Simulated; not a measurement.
# K2Au2S2, r2SCAN: a self-consistent calculation at fixed positions

Program: an electronic-structure code (development build), plane waves with its own PAW datasets. The cell is a known structure type with other elements put in, at an estimated volume, with no exact symmetry. It was generated, and needn't be a real material.

## Input

Lengths are in Å, energies in eV and positions fractional. Keys for the starting density, mixing and convergence are left out.

```yaml
crystal:
  lattice:
    - [2.99149421, 3.56659743, -0.04634255]
    - [3.25697688, -3.77979474, -0.04604259]
    - [0.09555107, 0.00024947, -6.22320009]
  atoms:
    - { symbol: K, position: [0.411812, 0.663232, 0.719918] }
    - { symbol: K, position: [0.617136, 0.341529, 0.248569] }
    - { symbol: Au, position: [0.983645, 0.978666, 0.011425] }
    - { symbol: Au, position: [0.017722, 0.007372, 0.518382] }
    - { symbol: S, position: [0.816631, 0.224451, 0.76542] }
    - { symbol: S, position: [0.207541, 0.824204, 0.260033] }
kpoints:
  mp_grid: { grid: [4, 4, 3], shift: [0.5, 0.0, 0.0] }
magnetization:
  spin_polarized: false
scf:
  occupations: { method: fermi_dirac, width: 0.1383 }
  lower_state_search: "off"
hamiltonian:
  pseudopotentials: { kind: paw }
  xc: r2scan
basis:
  ecutwfc: 500
```

## Result

- Free energy: -31227.2507 eV per cell, -5204.5418 eV per atom (its zero depends on the PAW datasets)
- Energy extrapolated to zero smearing: -31227.2506 eV per cell
- Valence electrons: 68
- k-points at the start of the run: 24
- Spin: not polarised

Electrons near each atom are the smooth valence density's integral over a sphere (radii in Å: K 1.40, Au 1.40, S 1.32). The spheres may overlap, only waves up to 11 Å⁻¹ are summed, and the values aren't ionic charges.

| Atom | Electrons |
|---|---|
| K 1 | 7.89 |
| K 2 | 7.88 |
| Au 3 | 18.37 |
| Au 4 | 18.35 |
| S 5 | 5.80 |
| S 6 | 6.04 |

Long-wave Fourier components of the smooth valence density, as the integral over the cell of the density times exp(-iG·r), in electrons:

| h k l | d, Å | Re | Im |
|---|---|---|---|
| 0 0 1 | 6.221 | -1.11 | 0.59 |
| 0 1 0 | 4.923 | 26.7 | 1.05 |
| 1 0 0 | 4.593 | 22.6 | 0.62 |
| 0 1 1 | 3.904 | -2.55 | 0.66 |
| 0 1 -1 | 3.819 | 3.50 | 1.17 |
| 1 0 1 | 3.737 | 1.71 | 4.66 |
| 1 -1 0 | 3.667 | 20.5 | -1.68 |
| 1 0 -1 | 3.655 | 0.33 | 3.53 |
| 1 -1 1 | 3.161 | -13.7 | 0.69 |
| 1 -1 -1 | 3.156 | 13.6 | -1.42 |
| 1 1 0 | 3.117 | 38.6 | -1.31 |
| 0 0 2 | 3.111 | 7.98 | -5.61 |
| 1 1 1 | 2.821 | 2.99 | 4.67 |
| 1 1 -1 | 2.754 | -4.55 | 4.56 |

This state isn't known to be the ground state.
